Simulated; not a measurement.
# Ba2CuBrO2, a composed functional: a self-consistent calculation at fixed positions

Program: an electronic-structure code (development build), plane waves with its own PAW datasets. The cell is strained, with displaced atoms. It was generated, and needn't be a real material.

## Input

Lengths are in Å, energies in eV and positions fractional. Keys for the starting density, mixing and convergence are left out.

```yaml
crystal:
  lattice:
    - [4.190795, -0.014036, -0.026505]
    - [-2.107553, 3.752871, -0.029472]
    - [-2.160159, 1.142636, 10.031805]
  atoms:
    - { symbol: Ba, position: [0.754866, 0.216875, 0.247226] }
    - { symbol: Ba, position: [0.297571, 0.757069, 0.768993] }
    - { symbol: Cu, position: [0.51269, 0.527713, 0.513357], spin: 1.0 }
    - { symbol: Br, position: [0.00961, 0.056042, 0.99579] }
    - { symbol: O, position: [0.458412, 0.58894, 0.318435] }
    - { symbol: O, position: [0.494649, 0.415374, 0.669117] }
kpoints:
  mp_grid: { grid: [3, 3, 1], shift: [0, 0, 0] }
magnetization:
  spin_polarized: true
scf:
  occupations: { method: fermi_dirac }
hamiltonian:
  pseudopotentials: { kind: paw }
  xc:
    exchange: pbe
    correlation: pbe
    exx: { coeff: 0.495, omega: 0.102 }
basis:
  ecutwfc: 420
```

## Result

The hybrid ran on the mesh above. Its free energy and density were then corrected to a 5×5×2 mesh, by adding the change that a PBE run showed between the two meshes.

- Free energy: -22469.9946 eV per cell, -3744.9991 eV per atom (its zero depends on the PAW datasets)
- Valence electrons: 58
- k-points at the start of the run: 5
- Spin: collinear, with every site's spin moment under 0.01 μB

Electrons near each atom are the smooth valence density's integral over a sphere (radii in Å: Ba 1.40, Cu 1.40, Br 1.40, O 0.95). The spheres may overlap, only waves up to 11 Å⁻¹ are summed, and the values aren't ionic charges.

| Atom | Electrons |
|---|---|
| Ba 1 | 7.41 |
| Ba 2 | 7.37 |
| Cu 3 | 19.68 |
| Br 4 | 6.18 |
| O 5 | 5.71 |
| O 6 | 5.89 |

Long-wave Fourier components of the smooth valence density, as its integral over the cell times exp(-iG·r), in electrons:

| h k l | d, Å | Re | Im |
|---|---|---|---|
| 0 0 1 | 10.030 | -16.1 | 1.41 |
| 0 0 2 | 5.015 | 2.63 | -1.80 |
| 0 1 0 | 3.727 | -19.6 | 1.57 |
| 1 -1 -1 | 3.641 | -21.6 | -2.79 |
| 0 1 1 | 3.615 | 18.6 | -5.28 |
| 1 0 0 | 3.611 | -23.1 | -0.28 |
| 1 -1 0 | 3.563 | 18.4 | 6.09 |
| 1 0 -1 | 3.562 | 16.0 | 1.33 |
| 0 1 -1 | 3.383 | 26.1 | -1.61 |
| 0 0 3 | 3.343 | -3.29 | 5.58 |
| 1 -1 -2 | 3.296 | 26.2 | 3.62 |
| 1 0 1 | 3.253 | 29.2 | -3.58 |
| 1 0 -2 | 3.149 | -6.96 | -1.32 |
| 0 1 2 | 3.148 | -12.1 | 4.17 |

This state isn't known to be the ground state.
